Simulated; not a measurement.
# Rh2Zr6, r2SCAN: a self-consistent calculation at fixed positions

Program: an electronic-structure code (development build), plane waves with its own PAW datasets. The cell is a known structure type with other elements put in, at an estimated volume. It was generated, and needn't be a real material.

## Input

Lengths are in Å, energies in eV and positions fractional. Keys for the starting density, mixing and convergence are left out.

```yaml
crystal:
  lattice:
    - [5.27803451, 0.0, 0.0]
    - [0.0, 5.27803451, 0.0]
    - [0.0, 0.0, 5.27803451]
  atoms:
    - { symbol: Rh, position: [0.0, 0.0, 0.0] }
    - { symbol: Rh, position: [0.5, 0.5, 0.5] }
    - { symbol: Zr, position: [0.25, 0.0, 0.5] }
    - { symbol: Zr, position: [0.5, 0.75, 0.0] }
    - { symbol: Zr, position: [0.75, 0.0, 0.5] }
    - { symbol: Zr, position: [0.5, 0.25, 0.0] }
    - { symbol: Zr, position: [0.0, 0.5, 0.75] }
    - { symbol: Zr, position: [0.0, 0.5, 0.25] }
kpoints:
  mp_grid: { grid: [4, 4, 4], shift: [0.5, 0.5, 0.5] }
magnetization:
  spin_polarized: false
scf:
  occupations: { method: fermi_dirac }
  lower_state_search: "off"
hamiltonian:
  pseudopotentials: { kind: paw }
  xc: r2scan
basis:
  ecutwfc: 500
```

## Result

- Free energy: -38003.0626 eV per cell, -4750.3828 eV per atom (its zero depends on the PAW datasets)
- Energy extrapolated to zero smearing: -38002.9061 eV per cell
- Valence electrons: 106
- k-points at the start of the run: 4
- Spin: not polarised

Electrons near each atom are the smooth valence density's integral over a sphere (radii in Å: Rh 1.40, Zr 1.40). The spheres may overlap, only waves up to 11 Å⁻¹ are summed, and the values aren't ionic charges.

| Atom | Electrons |
|---|---|
| Rh 1 | 16.40 |
| Rh 2 | 16.40 |
| Zr 3 | 10.32 |
| Zr 4 | 10.32 |
| Zr 5 | 10.32 |
| Zr 6 | 10.32 |
| Zr 7 | 10.32 |
| Zr 8 | 10.32 |

Long-wave Fourier components of the smooth valence density, as the integral over the cell of the density times exp(-iG·r), in electrons:

| h k l | d, Å | Re | Im |
|---|---|---|---|
| 0 1 1 | 3.732 | 10.2 | 0.00 |
| 0 1 -1 | 3.732 | 10.2 | 0.00 |
| 1 0 1 | 3.732 | 10.2 | 0.00 |
| 1 0 -1 | 3.732 | 10.2 | 0.00 |
| 1 1 0 | 3.732 | 10.2 | 0.00 |
| 1 -1 0 | 3.732 | 10.2 | 0.00 |
| 0 0 2 | 2.639 | 29.4 | 0.00 |
| 0 2 0 | 2.639 | 29.4 | 0.00 |
| 2 0 0 | 2.639 | 29.4 | 0.00 |
| 0 1 2 | 2.360 | 16.9 | 0.00 |
| 0 1 -2 | 2.360 | 16.9 | 0.00 |
| 0 2 1 | 2.360 | -16.9 | 0.00 |
| 0 2 -1 | 2.360 | -16.9 | 0.00 |
| 1 0 2 | 2.360 | -16.9 | 0.00 |

This state isn't known to be the ground state.
